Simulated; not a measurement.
# PdCs2I5, a composed functional: a self-consistent calculation at fixed positions

Program: an electronic-structure code (development build), plane waves with its own PAW datasets. The cell is a crystal's, with a point defect. It was generated, and needn't be a real material.

## Input

Lengths are in Å, energies in eV and positions fractional. Keys for the starting density, mixing and convergence are left out.

```yaml
crystal:
  lattice:
    - [-0.00577, 5.64704, 5.621274]
    - [5.665724, -0.045446, 5.66095]
    - [5.583111, 5.604103, 0.037167]
  atoms:
    - { symbol: Pd, position: [0.994424, 0.007073, 0.009179] }
    - { symbol: Cs, position: [0.240955, 0.255859, 0.264237] }
    - { symbol: Cs, position: [0.768654, 0.742075, 0.764548] }
    - { symbol: I, position: [0.758678, 0.21657, 0.237017] }
    - { symbol: I, position: [0.200983, 0.775169, 0.762506] }
    - { symbol: I, position: [0.766461, 0.226038, 0.756961] }
    - { symbol: I, position: [0.232281, 0.209142, 0.763063] }
    - { symbol: I, position: [0.769279, 0.746888, 0.231708] }
kpoints:
  mp_grid: { grid: [2, 2, 2], shift: [0, 0, 0] }
magnetization:
  spin_polarized: false
scf:
  occupations: { method: cold, width: 0.0698 }
hamiltonian:
  pseudopotentials: { kind: paw }
  xc:
    exchange: pbe
    correlation: pbe
    exx: { coeff: 0.423, omega: 0.189 }
basis:
  ecutwfc: 420
```

## Result

The hybrid ran on the mesh above. Its free energy and density were then corrected to a 3×3×3 mesh, by adding the change that a PBE run showed between the two meshes.

- Free energy: -55946.2995 eV per cell, -6993.2874 eV per atom (its zero depends on the PAW datasets)
- Valence electrons: 121
- k-points at the start of the run: 8
- Spin: not polarised

Electrons near each atom are the smooth valence density's integral over a sphere (radii in Å: Pd 1.40, Cs 1.40, I 1.40). The spheres may overlap, only waves up to 11 Å⁻¹ are summed, and the values aren't ionic charges.

| Atom | Electrons |
|---|---|
| Pd 1 | 17.45 |
| Cs 2 | 6.69 |
| Cs 3 | 6.70 |
| I 4 | 15.18 |
| I 5 | 15.13 |
| I 6 | 15.08 |
| I 7 | 15.17 |
| I 8 | 15.12 |

Long-wave Fourier components of the smooth valence density, as its integral over the cell times exp(-iG·r), in electrons:

| h k l | d, Å | Re | Im |
|---|---|---|---|
| 0 1 0 | 6.569 | 26.9 | -15.0 |
| 1 0 0 | 6.507 | 27.8 | 16.2 |
| 1 1 1 | 6.498 | 22.0 | 15.2 |
| 0 0 1 | 6.441 | 22.2 | 14.2 |
| 1 0 1 | 5.648 | 46.4 | 7.22 |
| 0 1 1 | 5.626 | 17.9 | 4.63 |
| 1 1 0 | 5.622 | 18.1 | 1.46 |
| 1 -1 0 | 4.018 | 12.5 | -1.98 |
| 1 2 1 | 4.004 | -11.5 | -11.8 |
| 0 1 -1 | 3.985 | 11.4 | -3.67 |
| 2 1 1 | 3.984 | 10.4 | 2.80 |
| 1 1 2 | 3.955 | 10.4 | -2.85 |
| 1 0 -1 | 3.950 | -12.8 | -1.37 |
| 1 -1 1 | 3.422 | 18.9 | -10.3 |

This state isn't known to be the ground state.
